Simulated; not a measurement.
# Co2C2O6, a composed functional: a self-consistent calculation at fixed positions

Program: an electronic-structure code (development build), plane waves with its own PAW datasets. The cell is strained, with displaced atoms. It was generated, and needn't be a real material.

## Input

Lengths are in Å, energies in eV and positions fractional. Keys for the starting density, mixing and convergence are left out.

```yaml
crystal:
  lattice:
    - [4.580514, -0.009385, 0.000272]
    - [-2.298385, 3.95996, 0.002852]
    - [0.00571, -2.63315, 4.915246]
  atoms:
    - { symbol: Co, position: [0.015456, 0.02381, 0.99105] }
    - { symbol: Co, position: [0.484955, 0.986014, 0.492964] }
    - { symbol: C, position: [0.238207, 0.499146, 0.747275] }
    - { symbol: C, position: [0.756808, 0.517156, 0.263465] }
    - { symbol: O, position: [0.982789, 0.234323, 0.75448] }
    - { symbol: O, position: [0.531563, 0.498613, 0.754936] }
    - { symbol: O, position: [0.241546, 0.78916, 0.751463] }
    - { symbol: O, position: [0.045042, 0.757885, 0.243211] }
    - { symbol: O, position: [0.477738, 0.492143, 0.243544] }
    - { symbol: O, position: [0.748081, 0.244686, 0.254131] }
kpoints:
  mp_grid: { grid: [3, 3, 2], shift: [0, 0, 0] }
magnetization:
  spin_polarized: false
scf:
  occupations: { method: cold, width: 0.0162 }
hamiltonian:
  pseudopotentials: { kind: paw }
  xc: { exchange: pbe, correlation: pbe, exx: { coeff: 0.076 } }
basis:
  ecutwfc: 420
```

## Result

The hybrid ran on the mesh above. Its free energy and density were then corrected to a 5×5×4 mesh, by adding the change that a PBE run showed between the two meshes.

- Free energy: -14150.5761 eV per cell, -1415.0576 eV per atom (its zero depends on the PAW datasets)
- Valence electrons: 78
- k-points at the start of the run: 10
- Spin: not polarised

Electrons near each atom are the smooth valence density's integral over a sphere (radii in Å: Co 1.39, C 1.06, O 0.95). The spheres may overlap, only waves up to 11 Å⁻¹ are summed, and the values aren't ionic charges.

| Atom | Electrons |
|---|---|
| Co 1 | 16.70 |
| Co 2 | 16.69 |
| C 3 | 6.00 |
| C 4 | 6.64 |
| O 5 | 6.11 |
| O 6 | 5.88 |
| O 7 | 5.96 |
| O 8 | 6.01 |
| O 9 | 6.09 |
| O 10 | 6.11 |

Long-wave Fourier components of the smooth valence density, as the integral over the cell of the density times exp(-iG·r), in electrons:

| h k l | d, Å | Re | Im |
|---|---|---|---|
| 0 0 1 | 4.917 | 0.37 | 0.16 |
| 1 -1 0 | 3.835 | -1.13 | -1.22 |
| 1 0 0 | 3.823 | 0.38 | -3.19 |
| 0 1 -1 | 3.819 | -0.53 | -4.48 |
| 1 -1 1 | 3.495 | 15.9 | 3.11 |
| 0 1 0 | 3.488 | 14.3 | -0.99 |
| 1 0 -1 | 3.486 | 15.8 | -2.31 |
| 1 -1 -1 | 2.703 | 33.1 | -1.26 |
| 1 0 1 | 2.699 | 32.3 | 1.39 |
| 0 1 -2 | 2.695 | 32.5 | -2.77 |
| 0 0 2 | 2.459 | -3.75 | 2.58 |
| 1 -1 2 | 2.368 | 0.61 | 1.83 |
| 0 1 1 | 2.367 | 0.07 | -1.32 |
| 1 0 -2 | 2.364 | 0.07 | -1.96 |

This state isn't known to be the ground state. Spin polarisation was switched off, and a magnetic state may lie much lower.
